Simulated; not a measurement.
# SmO6MoK2, r2SCAN: a self-consistent calculation at fixed positions

Program: an electronic-structure code (development build), plane waves with its own PAW datasets. The cell is a known structure type with other elements put in, at an estimated volume. It was generated, and needn't be a real material.

## Input

Lengths are in Å, energies in eV and positions fractional. Keys for the starting density, mixing and convergence are left out.

```yaml
crystal:
  lattice:
    - [0.0, 5.968037, 0.0]
    - [5.968037, 0.0, 0.0]
    - [2.984018, 2.984018, -4.234891]
  atoms:
    - { symbol: Sm, position: [0.5, 0.5, 0.0] }
    - { symbol: O, position: [0.232, 0.232, 0.536] }
    - { symbol: O, position: [0.768, 0.768, 0.464] }
    - { symbol: Mo, position: [0.0, 0.0, 0.0] }
    - { symbol: K, position: [0.75, 0.25, 0.5] }
    - { symbol: K, position: [0.25, 0.75, 0.5] }
    - { symbol: O, position: [0.2341, 0.2341, 0.0] }
    - { symbol: O, position: [0.2341, 0.7659, 0.0] }
    - { symbol: O, position: [0.7659, 0.7659, 0.0] }
    - { symbol: O, position: [0.7659, 0.2341, 0.0] }
kpoints:
  mp_grid: { grid: [4, 4, 4], shift: [0.0, 0.0, 0.5] }
magnetization:
  spin_polarized: false
scf:
  occupations: { method: cold, width: 0.1965 }
  lower_state_search: standard
hamiltonian:
  pseudopotentials: { kind: paw }
  xc: r2scan
basis:
  ecutwfc: 500
```

## Result

- Free energy: -19725.1103 eV per cell, -1972.5110 eV per atom (its zero depends on the PAW datasets)
- Energy extrapolated to zero smearing: -19725.0848 eV per cell
- Valence electrons: 84
- k-points at the start of the run: 11
- Spin: not polarised

Electrons near each atom are the smooth valence density's integral over a sphere (radii in Å: Sm 1.40, O 0.95, Mo 1.40, K 1.40). The spheres may overlap, only waves up to 11 Å⁻¹ are summed, and the values aren't ionic charges.

| Atom | Electrons |
|---|---|
| Sm 1 | 13.77 |
| O 2 | 5.67 |
| O 3 | 5.67 |
| Mo 4 | 13.14 |
| K 5 | 7.84 |
| K 6 | 7.84 |
| O 7 | 5.67 |
| O 8 | 5.67 |
| O 9 | 5.67 |
| O 10 | 5.67 |

Long-wave Fourier components of the smooth valence density, as its integral over the cell times exp(-iG·r), in electrons:

| h k l | d, Å | Re | Im |
|---|---|---|---|
| 0 1 1 | 4.879 | 1.90 | 0.00 |
| 1 0 1 | 4.879 | 1.90 | 0.00 |
| 0 1 0 | 4.879 | 1.90 | 0.00 |
| 1 0 0 | 4.879 | 1.90 | 0.00 |
| 0 0 1 | 4.235 | 18.8 | 0.00 |
| 1 1 1 | 4.220 | 18.7 | 0.00 |
| 1 -1 0 | 4.220 | 18.7 | 0.00 |
| 1 1 0 | 2.989 | 17.3 | 0.00 |
| 1 1 2 | 2.989 | 17.3 | 0.00 |
| 1 -1 1 | 2.989 | 17.3 | 0.00 |
| 1 -1 -1 | 2.989 | 17.3 | 0.00 |
| 0 2 1 | 2.984 | 17.2 | 0.00 |
| 2 0 1 | 2.984 | 17.2 | 0.00 |
| 0 1 2 | 2.552 | -2.11 | 0.00 |

This state isn't known to be the ground state.
